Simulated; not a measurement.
# K2Sb2O6, a composed functional: a self-consistent calculation at fixed positions

Program: an electronic-structure code (development build), plane waves with its own PAW datasets. The cell is strained, with displaced atoms. It was generated, and needn't be a real material.

## Input

Lengths are in Å, energies in eV and positions fractional. Keys for the starting density, mixing and convergence are left out.

```yaml
crystal:
  lattice:
    - [2.037781, -4.739221, 0.061584]
    - [2.074576, -1.863825, -4.456188]
    - [4.702704, 4.806102, -0.073971]
  atoms:
    - { symbol: K, position: [0.724876, 0.643228, 0.072146] }
    - { symbol: K, position: [0.287751, 0.362616, 0.931112] }
    - { symbol: Sb, position: [0.31933, 0.846537, 0.481645] }
    - { symbol: Sb, position: [0.678195, 0.155866, 0.515119] }
    - { symbol: O, position: [0.738079, 0.776076, 0.655215] }
    - { symbol: O, position: [0.139399, 0.091262, 0.662691] }
    - { symbol: O, position: [0.432703, 0.48186, 0.656233] }
    - { symbol: O, position: [0.246185, 0.233915, 0.343063] }
    - { symbol: O, position: [0.857807, 0.902275, 0.341951] }
    - { symbol: O, position: [0.579649, 0.512819, 0.344782] }
kpoints:
  mp_grid: { grid: [5, 4, 3], shift: [0.0, 0.0, 0.0] }
magnetization:
  spin_polarized: false
scf:
  occupations: { method: fermi_dirac, width: 0.055 }
  lower_state_search: "off"
hamiltonian:
  pseudopotentials: { kind: paw }
  xc: { exchange: { b88: 0.31, slater: 0.69 }, correlation: pbe }
basis:
  ecutwfc: 420
```

## Result

- Free energy: -19012.2473 eV per cell, -1901.2247 eV per atom (its zero depends on the PAW datasets)
- Energy extrapolated to zero smearing: -19012.2473 eV per cell
- Valence electrons: 84
- k-points at the start of the run: 31
- Spin: not polarised

Electrons near each atom are the smooth valence density's integral over a sphere (radii in Å: K 1.40, Sb 1.40, O 0.95). The spheres may overlap, only waves up to 11 Å⁻¹ are summed, and the values aren't ionic charges.

| Atom | Electrons |
|---|---|
| K 1 | 7.98 |
| K 2 | 7.95 |
| Sb 3 | 14.19 |
| Sb 4 | 14.21 |
| O 5 | 5.78 |
| O 6 | 5.71 |
| O 7 | 5.72 |
| O 8 | 5.76 |
| O 9 | 5.71 |
| O 10 | 5.72 |

Long-wave Fourier components of the smooth valence density, as its integral over the cell times exp(-iG·r), in electrons:

| h k l | d, Å | Re | Im |
|---|---|---|---|
| 0 0 1 | 6.007 | -30.3 | -0.31 |
| 0 1 0 | 4.478 | 3.57 | 0.02 |
| 1 0 -1 | 4.408 | 3.31 | 0.30 |
| 1 1 0 | 4.348 | 2.14 | 0.11 |
| 0 1 1 | 4.141 | -15.7 | 0.41 |
| 1 0 0 | 4.066 | -14.6 | 0.44 |
| 1 1 -1 | 3.980 | -14.6 | -0.09 |
| 0 1 -1 | 3.213 | -18.6 | -0.17 |
| 1 0 -2 | 3.196 | -18.0 | -0.08 |
| 1 1 1 | 3.193 | -17.1 | 0.96 |
| 0 0 2 | 3.003 | 12.7 | 0.30 |
| 0 1 2 | 2.861 | 10.7 | -0.04 |
| 1 0 1 | 2.829 | 10.9 | -0.73 |
| 1 1 -2 | 2.786 | 9.64 | 0.36 |

This state isn't known to be the ground state.
